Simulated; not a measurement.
# Cr4Ta2C4, a composed functional: a self-consistent calculation at fixed positions

Program: an electronic-structure code (development build), plane waves with its own PAW datasets. The cell is a known structure type with other elements put in, at an estimated volume. It was generated, and needn't be a real material.

## Input

Lengths are in Å, energies in eV and positions fractional. Keys for the starting density, mixing and convergence are left out.

```yaml
crystal:
  lattice:
    - [2.94468371, 0.0, 0.0]
    - [1.47234186, -4.78949696, 0.0]
    - [0.0, 0.0, -7.22138889]
  atoms:
    - { symbol: Cr, position: [0.142, 0.716, 0.931], spin: 3.0 }
    - { symbol: Cr, position: [0.858, 0.284, 0.431], spin: 3.0 }
    - { symbol: Cr, position: [0.858, 0.284, 0.069], spin: 3.0 }
    - { symbol: Cr, position: [0.142, 0.716, 0.569], spin: -3.0 }
    - { symbol: Ta, position: [0.406, 0.188, 0.75] }
    - { symbol: Ta, position: [0.594, 0.812, 0.25] }
    - { symbol: C, position: [0.755, 0.49, 0.75] }
    - { symbol: C, position: [0.245, 0.51, 0.25] }
    - { symbol: C, position: [0.5, 0.0, 0.0] }
    - { symbol: C, position: [0.5, 0.0, 0.5] }
kpoints:
  mp_grid: { grid: [6, 4, 3], shift: [0.5, 0.5, 0.5] }
magnetization:
  spin_polarized: true
scf:
  occupations: { method: fermi_dirac, width: 0.01 }
hamiltonian:
  pseudopotentials: { kind: paw }
  xc:
    exchange: { pbe: { weight: 1.0, kappa: 1.136, mu: 0.27 } }
    correlation: { pbe: 1.0 }
basis:
  ecutwfc: 420
```

## Result

- Free energy: -34632.9229 eV per cell, -3463.2923 eV per atom (its zero depends on the PAW datasets)
- Energy extrapolated to zero smearing: -34632.9216 eV per cell
- Valence electrons: 98
- k-points at the start of the run: 36
- Spin: collinear
- Total spin moment of the cell: about 0.2 μB

Electrons near each atom are the smooth valence density's integral over a sphere (radii in Å: Cr 1.40, Ta 1.40, C 1.06). The spheres may overlap, only waves up to 11 Å⁻¹ are summed, and the values aren't ionic charges. The spin moments are the program's own, from other spheres that don't overlap.

| Atom | Electrons | Spin moment, μB |
|---|---|---|
| Cr 1 | 13.94 | -0.12 |
| Cr 2 | 13.94 | 0.18 |
| Cr 3 | 13.94 | 0.18 |
| Cr 4 | 13.94 | -0.12 |
| Ta 5 | 12.13 | 0.00 |
| Ta 6 | 12.13 | 0.00 |
| C 7 | 3.98 | 0.00 |
| C 8 | 3.98 | 0.00 |
| C 9 | 4.27 | 0.00 |
| C 10 | 4.27 | 0.00 |

Long-wave Fourier components of the smooth valence density, as its integral over the cell times exp(-iG·r), in electrons:

| h k l | d, Å | Re | Im |
|---|---|---|---|
| 0 1 0 | 4.790 | -2.50 | 0.00 |
| 0 1 1 | 3.991 | -1.61 | 0.00 |
| 0 1 -1 | 3.991 | 1.61 | 0.00 |
| 0 0 2 | 3.611 | 11.1 | 0.00 |
| 0 1 2 | 2.883 | -0.69 | 0.00 |
| 0 1 -2 | 2.883 | -0.69 | 0.00 |
| 1 1 0 | 2.815 | 8.06 | 0.00 |
| 1 0 0 | 2.815 | 8.07 | 0.00 |
| 1 0 1 | 2.623 | 13.4 | 0.00 |
| 1 0 -1 | 2.623 | -13.4 | 0.00 |
| 1 1 1 | 2.623 | -13.4 | 0.00 |
| 1 1 -1 | 2.623 | 13.4 | 0.00 |
| 0 2 0 | 2.395 | -28.6 | 0.00 |
| 0 2 1 | 2.273 | 10.9 | 0.00 |

This state isn't known to be the ground state.
